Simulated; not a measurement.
# TiRb2Cl6Br, a composed functional: a self-consistent calculation at fixed positions

Program: an electronic-structure code (development build), plane waves with its own PAW datasets. The cell is a crystal's, with a point defect. It was generated, and needn't be a real material.

## Input

Lengths are in Å, energies in eV and positions fractional. Keys for the starting density, mixing and convergence are left out.

```yaml
crystal:
  lattice:
    - [-0.037509, 5.172321, 5.180497]
    - [5.212429, -0.012564, 5.155553]
    - [5.204912, 5.139859, -0.005047]
  atoms:
    - { symbol: Ti, position: [0.004215, 0.013343, 0.020412] }
    - { symbol: Rb, position: [0.234377, 0.239742, 0.284807] }
    - { symbol: Rb, position: [0.784069, 0.767109, 0.756025] }
    - { symbol: Cl, position: [0.773526, 0.250048, 0.224569] }
    - { symbol: Cl, position: [0.238078, 0.764948, 0.226235] }
    - { symbol: Cl, position: [0.245578, 0.766474, 0.767202] }
    - { symbol: Cl, position: [0.766026, 0.216212, 0.777813] }
    - { symbol: Cl, position: [0.237426, 0.246205, 0.788232] }
    - { symbol: Cl, position: [0.775703, 0.744802, 0.250067] }
    - { symbol: Br, position: [0.50579, 0.47856, 0.579037] }
kpoints:
  mp_grid: { grid: [3, 3, 3], shift: [0.5, 0.0, 0.5] }
magnetization:
  spin_polarized: false
scf:
  occupations: { method: fermi_dirac, width: 0.0623 }
  lower_state_search: "off"
hamiltonian:
  pseudopotentials: { kind: paw }
  xc: { exchange: { b88: 0.78, slater: 0.22 }, correlation: vwn5 }
basis:
  ecutwfc: 420
```

## Result

- Free energy: -18440.6144 eV per cell, -1844.0614 eV per atom (its zero depends on the PAW datasets)
- Energy extrapolated to zero smearing: -18440.5734 eV per cell
- Valence electrons: 79
- k-points at the start of the run: 14
- Spin: not polarised

Electrons near each atom are the smooth valence density's integral over a sphere (radii in Å: Ti 1.40, Rb 1.40, Cl 1.28, Br 1.40). The spheres may overlap, only waves up to 11 Å⁻¹ are summed, and the values aren't ionic charges.

| Atom | Electrons |
|---|---|
| Ti 1 | 10.88 |
| Rb 2 | 7.44 |
| Rb 3 | 7.44 |
| Cl 4 | 6.25 |
| Cl 5 | 6.26 |
| Cl 6 | 6.24 |
| Cl 7 | 6.28 |
| Cl 8 | 6.26 |
| Cl 9 | 6.21 |
| Br 10 | 6.10 |

Long-wave Fourier components of the smooth valence density, as its integral over the cell times exp(-iG·r), in electrons:

| h k l | d, Å | Re | Im |
|---|---|---|---|
| 1 0 0 | 6.025 | 10.3 | -0.33 |
| 0 1 0 | 5.987 | 8.19 | -1.44 |
| 0 0 1 | 5.975 | 8.83 | 1.33 |
| 1 1 1 | 5.968 | 4.90 | 0.22 |
| 0 1 1 | 5.227 | 12.6 | -2.07 |
| 1 1 0 | 5.170 | 13.2 | -0.15 |
| 1 0 1 | 5.162 | 12.6 | -3.56 |
| 1 -1 0 | 3.689 | 13.7 | -0.49 |
| 1 0 -1 | 3.687 | 13.2 | 3.29 |
| 1 2 1 | 3.666 | 12.4 | -2.89 |
| 2 1 1 | 3.660 | 12.2 | -6.28 |
| 1 1 2 | 3.657 | 11.0 | -11.2 |
| 0 1 -1 | 3.646 | 13.0 | 1.05 |
| 1 -1 -1 | 3.159 | 3.32 | 0.40 |

This state isn't known to be the ground state.
